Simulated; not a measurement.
# H2Mn, a composed functional: a self-consistent calculation at fixed positions

Program: an electronic-structure code (development build), plane waves with its own PAW datasets. The cell is a known structure type with other elements put in, then strained and with its atoms displaced. It was generated, and needn't be a real material.

## Input

Lengths are in Å, energies in eV and positions fractional. Keys for the starting density, mixing and convergence are left out.

```yaml
crystal:
  lattice:
    - [-1.671911, 1.6509, 2.054527]
    - [1.662781, -1.605819, 2.011293]
    - [1.617676, 1.551584, -2.018574]
  atoms:
    - { symbol: H, position: [0.740155, 0.248132, 0.499091], spin: 0.0 }
    - { symbol: H, position: [0.226632, 0.728683, 0.478274], spin: 0.0 }
    - { symbol: Mn, position: [0.009491, 0.994613, 0.013267], spin: 4.5 }
kpoints:
  mp_grid: { grid: [4, 4, 5], shift: [0, 0, 0] }
magnetization:
  spin_polarized: true
scf:
  occupations: { method: fermi_dirac }
hamiltonian:
  pseudopotentials: { kind: paw }
  xc:
    exchange: pbe
    correlation: pbe
    exx: { coeff: 0.169, omega: 0.255 }
basis:
  ecutwfc: 420
```

## Result

The hybrid ran on the mesh above. Its free energy and density were then corrected to a 7×7×8 mesh, by adding the change that a PBE run showed between the two meshes.

- Free energy: -3929.6739 eV per cell, -1309.8913 eV per atom (its zero depends on the PAW datasets)
- Valence electrons: 17
- k-points at the start of the run: 42
- Spin: collinear
- Total spin moment of the cell: about 3.5 μB

Electrons near each atom are the smooth valence density's integral over a sphere (radii in Å: H 0.66, Mn 1.40). The spheres may overlap, only waves up to 11 Å⁻¹ are summed, and the values aren't ionic charges. The spin moments are the program's own, from other spheres that don't overlap.

| Atom | Electrons | Spin moment, μB |
|---|---|---|
| H 1 | 0.68 | -0.07 |
| H 2 | 0.68 | -0.07 |
| Mn 3 | 14.41 | 3.06 |

Long-wave Fourier components of the smooth valence density, as its integral over the cell times exp(-iG·r), in electrons:

| h k l | d, Å | Re | Im |
|---|---|---|---|
| 1 0 -1 | 2.557 | 9.31 | 0.22 |
| 0 1 0 | 2.547 | 9.18 | 0.31 |
| 1 0 0 | 2.542 | 9.27 | -0.56 |
| 0 1 -1 | 2.488 | 9.00 | 1.07 |
| 1 -1 0 | 2.330 | 7.56 | -0.85 |
| 0 0 1 | 2.253 | 7.38 | -0.79 |
| 1 1 -1 | 2.033 | 6.78 | 0.34 |
| 1 -1 -1 | 1.639 | 6.59 | -0.08 |
| 1 -1 1 | 1.600 | 6.27 | -0.95 |
| 2 0 -1 | 1.546 | 6.06 | -0.12 |
| 1 1 0 | 1.519 | 5.90 | -0.04 |
| 0 2 -1 | 1.517 | 5.82 | 0.84 |
| 1 1 -2 | 1.500 | 5.73 | 0.75 |
| 2 -1 -1 | 1.396 | 4.65 | -0.33 |

This state isn't known to be the ground state.
